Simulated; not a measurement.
# TbPd2, PBE: a self-consistent calculation at fixed positions

Program: an electronic-structure code (development build), plane waves with its own PAW datasets. The cell is disordered. It was generated, and needn't be a real material.

## Input

Lengths are in Å, energies in eV and positions fractional. Keys for the starting density, mixing and convergence are left out.

```yaml
crystal:
  lattice:
    - [4.888605, -0.514251, -0.290704]
    - [0.582366, 4.282271, -0.18748]
    - [-0.067754, 0.232094, 4.327109]
  atoms:
    - { symbol: Tb, position: [0.928064, 0.860841, 0.829672] }
    - { symbol: Pd, position: [0.759506, 0.368946, 0.31173] }
    - { symbol: Pd, position: [0.393037, 0.884877, 0.365353] }
kpoints:
  mp_grid: { grid: [4, 4, 4], shift: [0.5, 0.0, 0.0] }
magnetization:
  spin_polarized: false
scf:
  occupations: { method: gaussian, width: 0.0164 }
  lower_state_search: "off"
hamiltonian:
  pseudopotentials: { kind: paw }
  xc: pbe
basis:
  ecutwfc: 420
```

## Result

- Free energy: -23884.0318 eV per cell, -7961.3439 eV per atom (its zero depends on the PAW datasets)
- Energy extrapolated to zero smearing: -23884.0293 eV per cell
- Valence electrons: 55
- k-points at the start of the run: 32
- Spin: not polarised

Electrons near each atom are the smooth valence density's integral over a sphere (radii in Å: Tb 1.40, Pd 1.40). The spheres may overlap, only waves up to 11 Å⁻¹ are summed, and the values aren't ionic charges.

| Atom | Electrons |
|---|---|
| Tb 1 | 16.70 |
| Pd 2 | 17.08 |
| Pd 3 | 17.05 |

Long-wave Fourier components of the smooth valence density, as its integral over the cell times exp(-iG·r), in electrons:

| h k l | d, Å | Re | Im |
|---|---|---|---|
| 1 0 0 | 4.906 | 2.67 | 12.3 |
| 0 1 0 | 4.323 | 10.2 | 9.99 |
| 0 0 1 | 4.320 | -8.22 | -11.7 |
| 1 0 -1 | 3.379 | 10.7 | -13.5 |
| 1 1 0 | 3.299 | 9.46 | -9.24 |
| 1 -1 0 | 3.191 | -10.5 | -12.1 |
| 1 0 1 | 3.120 | 12.0 | 18.7 |
| 0 1 1 | 3.072 | -9.33 | 9.89 |
| 0 1 -1 | 3.040 | 10.8 | -4.98 |
| 1 1 -1 | 2.682 | 23.7 | 17.8 |
| 1 -1 -1 | 2.643 | 16.5 | -23.6 |
| 1 1 1 | 2.565 | -23.2 | 11.2 |
| 1 -1 1 | 2.496 | 12.0 | 22.4 |
| 2 0 0 | 2.453 | -1.33 | 18.4 |

This state isn't known to be the ground state.
